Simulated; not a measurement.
# Mg3Au3Y3, r2SCAN: a self-consistent calculation at fixed positions

Program: an electronic-structure code (development build), plane waves with its own PAW datasets. The cell is a known structure type with other elements put in, at an estimated volume. It was generated, and needn't be a real material.

## Input

Lengths are in Å, energies in eV and positions fractional. Keys for the starting density, mixing and convergence are left out.

```yaml
crystal:
  lattice:
    - [3.70276, 6.413368, 0.0]
    - [-3.70276, 6.413368, 0.0]
    - [0.0, 0.0, 4.041163]
  atoms:
    - { symbol: Mg, position: [0.754, 0.246, 0.5] }
    - { symbol: Mg, position: [0.246, 0.0, 0.5] }
    - { symbol: Mg, position: [0.0, 0.754, 0.5] }
    - { symbol: Au, position: [0.0, 0.0, 0.0] }
    - { symbol: Au, position: [0.3333, 0.3334, 0.5] }
    - { symbol: Au, position: [0.6667, 0.6666, 0.5] }
    - { symbol: "Y", position: [0.4125, 0.5875, 0.0] }
    - { symbol: "Y", position: [0.5875, 0.0, 0.0] }
    - { symbol: "Y", position: [0.0, 0.4125, 0.0] }
kpoints:
  mp_grid: { grid: [3, 3, 5], shift: [0.0, 0.0, 0.0] }
magnetization:
  spin_polarized: false
scf:
  occupations: { method: fermi_dirac, width: 0.0315 }
  lower_state_search: "off"
hamiltonian:
  pseudopotentials: { kind: paw }
  xc: r2scan
basis:
  ecutwfc: 500
```

## Result

- Free energy: -56855.4215 eV per cell, -6317.2691 eV per atom (its zero depends on the PAW datasets)
- Energy extrapolated to zero smearing: -56855.4061 eV per cell
- Valence electrons: 120
- k-points at the start of the run: 12
- Spin: not polarised

Electrons near each atom are the smooth valence density's integral over a sphere (radii in Å: Mg 1.40, Au 1.40, Y 1.40). The spheres may overlap, only waves up to 11 Å⁻¹ are summed, and the values aren't ionic charges.

| Atom | Electrons |
|---|---|
| Mg 1 | 9.12 |
| Mg 2 | 9.12 |
| Mg 3 | 9.12 |
| Au 4 | 18.07 |
| Au 5 | 18.03 |
| Au 6 | 18.03 |
| Y 7 | 8.83 |
| Y 8 | 8.83 |
| Y 9 | 8.83 |

Long-wave Fourier components of the smooth valence density, as its integral over the cell times exp(-iG·r), in electrons:

| h k l | d, Å | Re | Im |
|---|---|---|---|
| 0 1 0 | 6.413 | 3.15 | 0.00 |
| 1 0 0 | 6.413 | 3.17 | 0.00 |
| 1 1 0 | 6.413 | 3.17 | 0.00 |
| 0 0 1 | 4.041 | -17.7 | 0.00 |
| 1 2 0 | 3.703 | 25.8 | -2.69 |
| 1 -1 0 | 3.703 | 25.8 | -2.69 |
| 2 1 0 | 3.703 | 25.8 | 2.69 |
| 0 1 1 | 3.419 | 14.0 | 0.00 |
| 0 1 -1 | 3.419 | 14.0 | 0.00 |
| 1 0 1 | 3.419 | 14.0 | 0.00 |
| 1 0 -1 | 3.419 | 14.0 | 0.00 |
| 1 1 1 | 3.419 | 14.0 | 0.00 |
| 1 1 -1 | 3.419 | 14.0 | 0.00 |
| 0 2 0 | 3.207 | 3.39 | 0.00 |

This state isn't known to be the ground state.
